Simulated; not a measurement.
# Ag2Al2Se4, PBE: a self-consistent calculation at fixed positions

Program: an electronic-structure code (development build), plane waves with its own PAW datasets. The cell is a known structure type with other elements put in, at an estimated volume. It was generated, and needn't be a real material.

## Input

Lengths are in Å, energies in eV and positions fractional. Keys for the starting density, mixing and convergence are left out.

```yaml
crystal:
  lattice:
    - [0.0, 5.87406, 0.0]
    - [5.87406, 0.0, 0.0]
    - [2.93703, 2.93703, -5.291295]
  atoms:
    - { symbol: Ag, position: [0.0, 0.0, 0.0] }
    - { symbol: Ag, position: [0.75, 0.25, 0.5] }
    - { symbol: Al, position: [0.5, 0.5, 0.0] }
    - { symbol: Al, position: [0.25, 0.75, 0.5] }
    - { symbol: Se, position: [0.375, 0.425, 0.75] }
    - { symbol: Se, position: [0.575, 0.125, 0.25] }
    - { symbol: Se, position: [0.875, 0.825, 0.75] }
    - { symbol: Se, position: [0.175, 0.625, 0.25] }
kpoints:
  mp_grid: { grid: [4, 4, 4], shift: [0.0, 0.0, 0.5] }
magnetization:
  spin_polarized: false
scf:
  occupations: { method: fermi_dirac }
  lower_state_search: "off"
hamiltonian:
  pseudopotentials: { kind: paw }
  xc: pbe
basis:
  ecutwfc: 420
```

## Result

- Free energy: -38136.7605 eV per cell, -4767.0951 eV per atom (its zero depends on the PAW datasets)
- Energy extrapolated to zero smearing: -38136.7605 eV per cell
- Valence electrons: 108
- k-points at the start of the run: 11
- Spin: not polarised

Electrons near each atom are the smooth valence density's integral over a sphere (radii in Å: Ag 1.40, Al 1.40, Se 1.40). The spheres may overlap, only waves up to 11 Å⁻¹ are summed, and the values aren't ionic charges.

| Atom | Electrons |
|---|---|
| Ag 1 | 18.05 |
| Ag 2 | 18.05 |
| Al 3 | 2.57 |
| Al 4 | 2.57 |
| Se 5 | 15.31 |
| Se 6 | 15.31 |
| Se 7 | 15.31 |
| Se 8 | 15.31 |

Long-wave Fourier components of the smooth valence density, as its integral over the cell times exp(-iG·r), in electrons:

| h k l | d, Å | Re | Im |
|---|---|---|---|
| 0 1 0 | 5.136 | 8.64 | -8.64 |
| 1 0 0 | 5.136 | 8.64 | 8.64 |
| 0 1 1 | 5.136 | 8.64 | 8.64 |
| 1 0 1 | 5.136 | 8.64 | -8.64 |
| 1 1 0 | 3.267 | 28.0 | 43.8 |
| 1 1 2 | 3.267 | 28.0 | -43.8 |
| 1 -1 1 | 3.267 | 28.0 | 43.8 |
| 1 -1 -1 | 3.267 | 28.0 | -43.8 |
| 0 1 -1 | 3.024 | 17.1 | 17.1 |
| 1 0 -1 | 3.024 | 17.1 | -17.1 |
| 0 1 2 | 3.024 | 17.1 | -17.1 |
| 1 0 2 | 3.024 | 17.1 | 17.1 |
| 0 2 1 | 2.937 | -13.1 | 0.00 |
| 2 0 1 | 2.937 | -13.1 | 0.00 |

This state isn't known to be the ground state.
